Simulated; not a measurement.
# C4B2N2, PBE: a self-consistent calculation at fixed positions

Program: an electronic-structure code (development build), plane waves with its own PAW datasets. The cell is strained, with displaced atoms. It was generated, and needn't be a real material.

## Input

Lengths are in Å, energies in eV and positions fractional. Keys for the starting density, mixing and convergence are left out.

```yaml
crystal:
  lattice:
    - [3.575127, -0.002072, 0.001478]
    - [-0.002098, 3.74802, -0.04426]
    - [0.001478, -0.043697, 3.649558]
  atoms:
    - { symbol: C, position: [0.455005, 0.200618, 0.277777] }
    - { symbol: C, position: [0.481283, 0.714869, 0.755049] }
    - { symbol: B, position: [0.003756, 0.700198, 0.230914] }
    - { symbol: B, position: [0.996587, 0.260135, 0.796863] }
    - { symbol: "N", position: [0.275023, 0.024505, 0.996004] }
    - { symbol: "N", position: [0.754123, 0.022437, 0.494688] }
    - { symbol: C, position: [0.73037, 0.527357, 0.01633] }
    - { symbol: C, position: [0.243854, 0.476606, 0.475422] }
kpoints:
  mp_grid: { grid: [5, 5, 5], shift: [0.0, 0.5, 0.0] }
magnetization:
  spin_polarized: false
scf:
  occupations: { method: fermi_dirac }
  lower_state_search: "off"
hamiltonian:
  pseudopotentials: { kind: paw }
  xc: pbe
basis:
  ecutwfc: 420
```

## Result

- Free energy: -2080.5665 eV per cell, -260.0708 eV per atom (its zero depends on the PAW datasets)
- Energy extrapolated to zero smearing: -2080.5644 eV per cell
- Valence electrons: 32
- k-points at the start of the run: 63
- Spin: not polarised

Electrons near each atom are the smooth valence density's integral over a sphere (radii in Å: C 1.06, B 1.15, N 1.02). The spheres may overlap, only waves up to 11 Å⁻¹ are summed, and the values aren't ionic charges.

| Atom | Electrons |
|---|---|
| C 1 | 4.82 |
| C 2 | 4.22 |
| B 3 | 4.11 |
| B 4 | 4.03 |
| N 5 | 5.51 |
| N 6 | 5.17 |
| C 7 | 4.69 |
| C 8 | 4.70 |

Long-wave Fourier components of the smooth valence density, as the integral over the cell of the density times exp(-iG·r), in electrons:

| h k l | d, Å | Re | Im |
|---|---|---|---|
| 0 1 0 | 3.747 | 1.32 | -1.08 |
| 0 0 1 | 3.649 | 0.33 | -0.80 |
| 1 0 0 | 3.575 | -2.29 | -0.87 |
| 0 1 -1 | 2.646 | 1.24 | 0.98 |
| 1 -1 0 | 2.588 | 0.17 | 0.04 |
| 1 1 0 | 2.585 | -1.75 | -0.19 |
| 0 1 1 | 2.584 | -1.60 | 0.59 |
| 1 0 1 | 2.555 | -0.45 | -1.70 |
| 1 0 -1 | 2.553 | 0.08 | -1.42 |
| 1 -1 1 | 2.128 | -3.27 | -7.01 |
| 1 1 -1 | 2.125 | -4.66 | -9.16 |
| 1 -1 -1 | 2.094 | 4.13 | -7.29 |
| 1 1 1 | 2.094 | 3.00 | -6.31 |
| 0 2 0 | 1.874 | 3.17 | -2.44 |

This state isn't known to be the ground state.
